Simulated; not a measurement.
# Pt4Cd4Sr4, PBE: a self-consistent calculation at fixed positions

Program: an electronic-structure code (development build), plane waves with its own PAW datasets. The cell is disordered. It was generated, and needn't be a real material.

## Input

Lengths are in Å, energies in eV and positions fractional. Keys for the starting density, mixing and convergence are left out.

```yaml
crystal:
  lattice:
    - [7.820756, 0.932494, 0.019644]
    - [-0.060697, 6.099561, 0.300839]
    - [0.709893, 0.395786, 6.201015]
  atoms:
    - { symbol: Pt, position: [0.296577, 0.44225, 0.075617] }
    - { symbol: Pt, position: [0.191704, 0.061551, 0.283181] }
    - { symbol: Pt, position: [0.793574, 0.944886, 0.14961] }
    - { symbol: Pt, position: [0.722322, 0.601138, 0.894088] }
    - { symbol: Cd, position: [0.597277, 0.385118, 0.271961] }
    - { symbol: Cd, position: [0.116287, 0.833467, 0.965984] }
    - { symbol: Cd, position: [0.013672, 0.324752, 0.900142] }
    - { symbol: Cd, position: [0.604934, 0.777258, 0.507664] }
    - { symbol: Sr, position: [0.951995, 0.512583, 0.335735] }
    - { symbol: Sr, position: [0.883666, 0.027469, 0.614052] }
    - { symbol: Sr, position: [0.484678, 0.030915, 0.906595] }
    - { symbol: Sr, position: [0.293448, 0.530591, 0.594562] }
kpoints:
  mp_grid: { grid: [3, 3, 3], shift: [0.5, 0.5, 0.5] }
magnetization:
  spin_polarized: false
scf:
  occupations: { method: fermi_dirac }
  lower_state_search: "off"
hamiltonian:
  pseudopotentials: { kind: paw }
  xc: pbe
basis:
  ecutwfc: 420
```

## Result

- Free energy: -97289.0501 eV per cell, -8107.4208 eV per atom (its zero depends on the PAW datasets)
- Energy extrapolated to zero smearing: -97288.9653 eV per cell
- Valence electrons: 192
- k-points at the start of the run: 14
- Spin: not polarised

Electrons near each atom are the smooth valence density's integral over a sphere (radii in Å: Pt 1.40, Cd 1.40, Sr 1.40). The spheres may overlap, only waves up to 11 Å⁻¹ are summed, and the values aren't ionic charges.

| Atom | Electrons |
|---|---|
| Pt 1 | 17.01 |
| Pt 2 | 16.87 |
| Pt 3 | 16.95 |
| Pt 4 | 16.87 |
| Cd 5 | 18.83 |
| Cd 6 | 18.92 |
| Cd 7 | 18.87 |
| Cd 8 | 18.90 |
| Sr 9 | 8.19 |
| Sr 10 | 8.16 |
| Sr 11 | 8.12 |
| Sr 12 | 8.13 |

Long-wave Fourier components of the smooth valence density, as its integral over the cell times exp(-iG·r), in electrons:

| h k l | d, Å | Re | Im |
|---|---|---|---|
| 1 0 0 | 7.780 | 9.00 | 8.22 |
| 0 0 1 | 6.176 | 34.5 | -21.3 |
| 0 1 0 | 6.041 | -7.57 | 7.86 |
| 1 0 1 | 5.125 | 22.9 | -3.10 |
| 1 1 0 | 5.011 | -2.33 | -8.17 |
| 1 0 -1 | 4.593 | 27.0 | -23.5 |
| 1 -1 0 | 4.564 | 31.6 | 7.97 |
| 0 1 1 | 4.550 | -19.4 | -13.2 |
| 1 1 1 | 4.223 | 16.9 | -1.41 |
| 0 1 -1 | 4.120 | 7.71 | -2.71 |
| 2 0 0 | 3.890 | -12.2 | -33.4 |
| 1 -1 -1 | 3.687 | 14.7 | 2.91 |
| 1 -1 1 | 3.655 | -21.3 | -27.9 |
| 1 1 -1 | 3.627 | -10.0 | 24.2 |

This state isn't known to be the ground state.
